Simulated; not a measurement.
# Yb2As2, PBEsol: a self-consistent calculation at fixed positions

Program: an electronic-structure code (development build), plane waves with its own PAW datasets. The cell is strained, with displaced atoms. It was generated, and needn't be a real material.

## Input

Lengths are in Å, energies in eV and positions fractional. Keys for the starting density, mixing and convergence are left out.

```yaml
crystal:
  lattice:
    - [-2.858519, 5.634738, 2.72113]
    - [2.865587, -0.027015, 2.782227]
    - [2.874269, 2.843092, -0.035696]
  atoms:
    - { symbol: Yb, position: [0.997924, 0.006389, 0.008062] }
    - { symbol: Yb, position: [0.481269, 0.494296, 0.025433] }
    - { symbol: As, position: [0.261026, 0.747951, 0.490443] }
    - { symbol: As, position: [0.756526, 0.234569, 0.518895] }
kpoints:
  mp_grid: { grid: [3, 5, 6], shift: [0.0, 0.0, 0.5] }
magnetization:
  spin_polarized: false
scf:
  occupations: { method: methfessel_paxton, width: 0.0212 }
  lower_state_search: "off"
hamiltonian:
  pseudopotentials: { kind: paw }
  xc: pbesol
basis:
  ecutwfc: 420
```

## Result

- Free energy: -36983.5913 eV per cell, -9245.8978 eV per atom (its zero depends on the PAW datasets)
- Energy extrapolated to zero smearing: -36983.5912 eV per cell
- Valence electrons: 78
- k-points at the start of the run: 45
- Spin: not polarised

Electrons near each atom are the smooth valence density's integral over a sphere (radii in Å: Yb 1.40, As 1.40). The spheres may overlap, only waves up to 11 Å⁻¹ are summed, and the values aren't ionic charges.

| Atom | Electrons |
|---|---|
| Yb 1 | 22.09 |
| Yb 2 | 22.13 |
| As 3 | 14.29 |
| As 4 | 14.18 |

Long-wave Fourier components of the smooth valence density, as its integral over the cell times exp(-iG·r), in electrons:

| h k l | d, Å | Re | Im |
|---|---|---|---|
| 1 0 0 | 6.477 | -0.24 | -2.25 |
| 1 0 1 | 3.446 | -1.66 | 0.24 |
| 0 1 1 | 3.441 | 1.11 | 0.59 |
| 0 1 0 | 3.391 | 0.92 | -1.27 |
| 0 0 1 | 3.300 | 13.0 | -3.01 |
| 1 -1 0 | 3.286 | 13.1 | 4.70 |
| 1 1 1 | 3.244 | 13.0 | -0.81 |
| 2 0 0 | 3.238 | 12.7 | 6.81 |
| 1 -1 -1 | 2.868 | 50.8 | 3.87 |
| 2 0 1 | 2.836 | 50.8 | -1.90 |
| 1 1 0 | 2.784 | 50.2 | 1.95 |
| 2 -1 0 | 2.618 | 0.02 | -1.93 |
| 1 0 -1 | 2.607 | 2.43 | -3.19 |
| 2 1 1 | 2.554 | -0.28 | -2.55 |

This state isn't known to be the ground state.
